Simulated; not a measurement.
# Ge2Te2, PBE: a self-consistent calculation at fixed positions

Program: an electronic-structure code (development build), plane waves with its own PAW datasets. The cell is strained, with displaced atoms. It was generated, and needn't be a real material.

## Input

Lengths are in Å, energies in eV and positions fractional. Keys for the starting density, mixing and convergence are left out.

```yaml
crystal:
  lattice:
    - [-3.04896, -0.001147, 2.959465]
    - [2.993457, -0.008716, 2.903962]
    - [-0.007568, 5.919269, -0.009863]
  atoms:
    - { symbol: Ge, position: [0.002127, 0.984115, 0.983385] }
    - { symbol: Ge, position: [0.509019, 0.494842, 0.484403] }
    - { symbol: Te, position: [0.008015, 0.999415, 0.500353] }
    - { symbol: Te, position: [0.498722, 0.51041, 0.01158] }
kpoints:
  mp_grid: { grid: [4, 4, 3], shift: [0.5, 0.5, 0.0] }
magnetization:
  spin_polarized: false
scf:
  occupations: { method: methfessel_paxton, width: 0.0426 }
  lower_state_search: "off"
hamiltonian:
  pseudopotentials: { kind: paw }
  xc: pbe
basis:
  ecutwfc: 420
```

## Result

- Free energy: -22550.1661 eV per cell, -5637.5415 eV per atom (its zero depends on the PAW datasets)
- Energy extrapolated to zero smearing: -22550.1661 eV per cell
- Valence electrons: 60
- k-points at the start of the run: 24
- Spin: not polarised

Electrons near each atom are the smooth valence density's integral over a sphere (radii in Å: Ge 1.40, Te 1.40). The spheres may overlap, only waves up to 11 Å⁻¹ are summed, and the values aren't ionic charges.

| Atom | Electrons |
|---|---|
| Ge 1 | 12.64 |
| Ge 2 | 12.65 |
| Te 3 | 14.09 |
| Te 4 | 14.10 |

Long-wave Fourier components of the smooth valence density, as the integral over the cell of the density times exp(-iG·r), in electrons:

| h k l | d, Å | Re | Im |
|---|---|---|---|
| 0 0 1 | 5.919 | -0.05 | -0.88 |
| 1 0 0 | 4.247 | 0.00 | -0.21 |
| 0 1 0 | 4.169 | -0.02 | 1.56 |
| 1 0 -1 | 3.452 | -0.48 | -3.14 |
| 1 0 1 | 3.450 | -0.35 | 2.59 |
| 0 1 -1 | 3.415 | -0.30 | -0.86 |
| 0 1 1 | 3.402 | -0.45 | 4.81 |
| 1 -1 0 | 3.021 | 38.0 | -1.75 |
| 0 0 2 | 2.960 | 37.1 | 2.41 |
| 1 1 0 | 2.931 | 37.3 | -0.38 |
| 1 -1 1 | 2.693 | 0.02 | 0.32 |
| 1 -1 -1 | 2.688 | -0.14 | 1.41 |
| 1 1 -1 | 2.630 | 0.07 | 1.41 |
| 1 1 1 | 2.623 | -0.20 | 0.35 |

This state isn't known to be the ground state.
